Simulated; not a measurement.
# Ti4Si4, PBE with spin-orbit coupling: a self-consistent calculation at fixed positions

Program: an electronic-structure code (development build), plane waves with its own PAW datasets. The cell is a known structure type with other elements put in, at an estimated volume. It was generated, and needn't be a real material.

## Input

Lengths are in Å, energies in eV and positions fractional. Keys for the starting density, mixing and convergence are left out.

```yaml
crystal:
  lattice:
    - [4.681605, 0.0, 0.0]
    - [0.0, 4.681605, 0.0]
    - [0.0, 0.0, 4.681605]
  atoms:
    - { symbol: Ti, position: [0.1383, 0.1383, 0.1383], spin: 1, spin_axis: [0.0, 0.0, 1.0] }
    - { symbol: Ti, position: [0.3617, 0.8617, 0.6383], spin: 1, spin_axis: [0.0, 0.0, 1.0] }
    - { symbol: Ti, position: [0.6383, 0.3617, 0.8617], spin: 1, spin_axis: [0.0, 0.0, 1.0] }
    - { symbol: Ti, position: [0.8617, 0.6383, 0.3617], spin: 1, spin_axis: [0.0, 0.0, 1.0] }
    - { symbol: Si, position: [0.8461, 0.8461, 0.8461] }
    - { symbol: Si, position: [0.6539, 0.1539, 0.3461] }
    - { symbol: Si, position: [0.3461, 0.6539, 0.1539] }
    - { symbol: Si, position: [0.1539, 0.3461, 0.6539] }
kpoints:
  mp_grid: { grid: [4, 4, 4], shift: [0.5, 0.5, 0.5] }
magnetization:
  noncollinear: true
  spin_orbit: true
scf:
  occupations: { method: fermi_dirac }
hamiltonian:
  pseudopotentials: { kind: paw_fr }
  xc: pbe
basis:
  ecutwfc: 420
```

## Result

- Free energy: -12544.1605 eV per cell, -1568.0201 eV per atom (its zero depends on the PAW datasets)
- Energy extrapolated to zero smearing: -12544.0546 eV per cell
- Valence electrons: 64
- k-points at the start of the run: 16
- Spin: spinor wavefunctions, with every site's spin moment under 0.01 μB

Electrons near each atom are the smooth valence density's integral over a sphere (radii in Å: Ti 1.40, Si 1.40). The spheres may overlap, only waves up to 11 Å⁻¹ are summed, and the values aren't ionic charges.

| Atom | Electrons |
|---|---|
| Ti 1 | 11.59 |
| Ti 2 | 11.59 |
| Ti 3 | 11.59 |
| Ti 4 | 11.59 |
| Si 5 | 3.91 |
| Si 6 | 3.91 |
| Si 7 | 3.91 |
| Si 8 | 3.91 |

Long-wave Fourier components of the smooth valence density, as its integral over the cell times exp(-iG·r), in electrons:

| h k l | d, Å | Re | Im |
|---|---|---|---|
| 0 1 1 | 3.310 | 0.00 | -13.1 |
| 0 1 -1 | 3.310 | 0.00 | -13.1 |
| 1 0 1 | 3.310 | 0.00 | -13.1 |
| 1 0 -1 | 3.310 | 0.00 | 13.1 |
| 1 1 0 | 3.310 | 0.00 | -13.1 |
| 1 -1 0 | 3.310 | 0.00 | -13.1 |
| 1 1 1 | 2.703 | 7.90 | 10.1 |
| 1 1 -1 | 2.703 | 7.90 | -10.1 |
| 1 -1 1 | 2.703 | 7.90 | -10.1 |
| 1 -1 -1 | 2.703 | 7.90 | 10.1 |
| 0 0 2 | 2.341 | -4.37 | 0.00 |
| 0 2 0 | 2.341 | -4.37 | 0.00 |
| 2 0 0 | 2.341 | -4.37 | 0.00 |
| 0 1 2 | 2.094 | 0.00 | -12.6 |

This state isn't known to be the ground state.
